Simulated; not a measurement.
# PrC2, PBE: a self-consistent calculation at fixed positions

Program: an electronic-structure code (development build), plane waves with its own PAW datasets. The cell is a known structure type with other elements put in, at an estimated volume. It was generated, and needn't be a real material.

## Input

Lengths are in Å, energies in eV and positions fractional. Keys for the starting density, mixing and convergence are left out.

```yaml
crystal:
  lattice:
    - [0.0, 2.804046, 2.804046]
    - [2.804046, 0.0, 2.804046]
    - [2.804046, 2.804046, 0.0]
  atoms:
    - { symbol: Pr, position: [0.0, 0.0, 0.0] }
    - { symbol: C, position: [0.25, 0.25, 0.25] }
    - { symbol: C, position: [0.75, 0.75, 0.75] }
kpoints:
  mp_grid: { grid: [6, 6, 6], shift: [0.0, 0.0, 0.0] }
magnetization:
  spin_polarized: false
scf:
  occupations: { method: fermi_dirac }
  lower_state_search: "off"
hamiltonian:
  pseudopotentials: { kind: paw }
  xc: pbe
basis:
  ecutwfc: 420
```

## Result

- Free energy: -7432.5646 eV per cell, -2477.5215 eV per atom (its zero depends on the PAW datasets)
- Energy extrapolated to zero smearing: -7432.4859 eV per cell
- Valence electrons: 21
- k-points at the start of the run: 16
- Spin: not polarised

Electrons near each atom are the smooth valence density's integral over a sphere (radii in Å: Pr 1.40, C 1.06). The spheres may overlap, only waves up to 11 Å⁻¹ are summed, and the values aren't ionic charges.

| Atom | Electrons |
|---|---|
| Pr 1 | 10.73 |
| C 2 | 3.45 |
| C 3 | 3.45 |

Long-wave Fourier components of the smooth valence density, as its integral over the cell times exp(-iG·r), in electrons:

| h k l | d, Å | Re | Im |
|---|---|---|---|
| 1 1 1 | 3.238 | 6.17 | 0.00 |
| 0 0 1 | 3.238 | 6.17 | 0.00 |
| 0 1 0 | 3.238 | 6.17 | 0.00 |
| 1 0 0 | 3.238 | 6.17 | 0.00 |
| 0 1 1 | 2.804 | 0.76 | 0.00 |
| 1 0 1 | 2.804 | 0.76 | 0.00 |
| 1 1 0 | 2.804 | 0.76 | 0.00 |
| 1 1 2 | 1.983 | 4.44 | 0.00 |
| 1 -1 0 | 1.983 | 4.44 | 0.00 |
| 0 1 -1 | 1.983 | 4.44 | 0.00 |
| 1 0 -1 | 1.983 | 4.44 | 0.00 |
| 1 2 1 | 1.983 | 4.44 | 0.00 |
| 2 1 1 | 1.983 | 4.44 | 0.00 |
| 0 2 1 | 1.691 | 1.12 | 0.00 |

This state isn't known to be the ground state.
